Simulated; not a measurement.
# Si4Ho2, a composed functional: a self-consistent calculation at fixed positions

Program: an electronic-structure code (development build), plane waves with its own PAW datasets. The cell is strained, with displaced atoms. It was generated, and needn't be a real material.

## Input

Lengths are in Å, energies in eV and positions fractional. Keys for the starting density, mixing and convergence are left out.

```yaml
crystal:
  lattice:
    - [5.776117, 3.323143, 0.013085]
    - [-1.960493, 3.383975, -0.009139]
    - [0.011959, -0.004453, 4.25506]
  atoms:
    - { symbol: Si, position: [0.164983, 0.500381, 0.500542] }
    - { symbol: Si, position: [0.661542, 0.004727, 0.48856] }
    - { symbol: Si, position: [0.341144, 0.998412, 0.492401] }
    - { symbol: Si, position: [0.834371, 0.492402, 0.494336] }
    - { symbol: Ho, position: [0.002914, 0.000475, 0.999535] }
    - { symbol: Ho, position: [0.498646, 0.501559, 0.995374] }
kpoints:
  mp_grid: { grid: [3, 5, 4], shift: [0.0, 0.0, 0.0] }
magnetization:
  spin_polarized: false
scf:
  occupations: { method: fermi_dirac, width: 0.1308 }
  lower_state_search: standard
hamiltonian:
  pseudopotentials: { kind: paw }
  xc: { exchange: r2scan, correlation: pbesol }
basis:
  ecutwfc: 500
```

## Result

- Free energy: -25247.3180 eV per cell, -4207.8863 eV per atom (its zero depends on the PAW datasets)
- Energy extrapolated to zero smearing: -25246.8396 eV per cell
- Valence electrons: 58
- k-points at the start of the run: 31
- Spin: not polarised

Electrons near each atom are the smooth valence density's integral over a sphere (radii in Å: Si 1.40, Ho 1.40). The spheres may overlap, only waves up to 11 Å⁻¹ are summed, and the values aren't ionic charges.

| Atom | Electrons |
|---|---|
| Si 1 | 3.85 |
| Si 2 | 3.92 |
| Si 3 | 3.91 |
| Si 4 | 3.86 |
| Ho 5 | 18.97 |
| Ho 6 | 18.98 |

Long-wave Fourier components of the smooth valence density, as its integral over the cell times exp(-iG·r), in electrons:

| h k l | d, Å | Re | Im |
|---|---|---|---|
| 1 0 0 | 6.664 | -0.18 | -0.47 |
| 0 0 1 | 4.255 | 24.2 | 0.19 |
| 0 1 0 | 3.911 | 0.00 | -0.03 |
| 1 0 1 | 3.593 | 0.20 | -0.74 |
| 1 0 -1 | 3.580 | 0.00 | -0.11 |
| 1 -1 0 | 3.377 | 25.9 | 0.08 |
| 1 1 0 | 3.369 | 26.1 | -0.34 |
| 2 0 0 | 3.332 | 26.3 | -0.27 |
| 0 1 -1 | 2.886 | 0.01 | 0.61 |
| 0 1 1 | 2.873 | -0.01 | -0.28 |
| 1 -1 1 | 2.653 | 26.3 | 0.48 |
| 1 1 -1 | 2.644 | 26.1 | -0.72 |
| 1 1 1 | 2.638 | 26.0 | 0.17 |
| 1 -1 -1 | 2.638 | 26.2 | -0.43 |

This state isn't known to be the ground state.
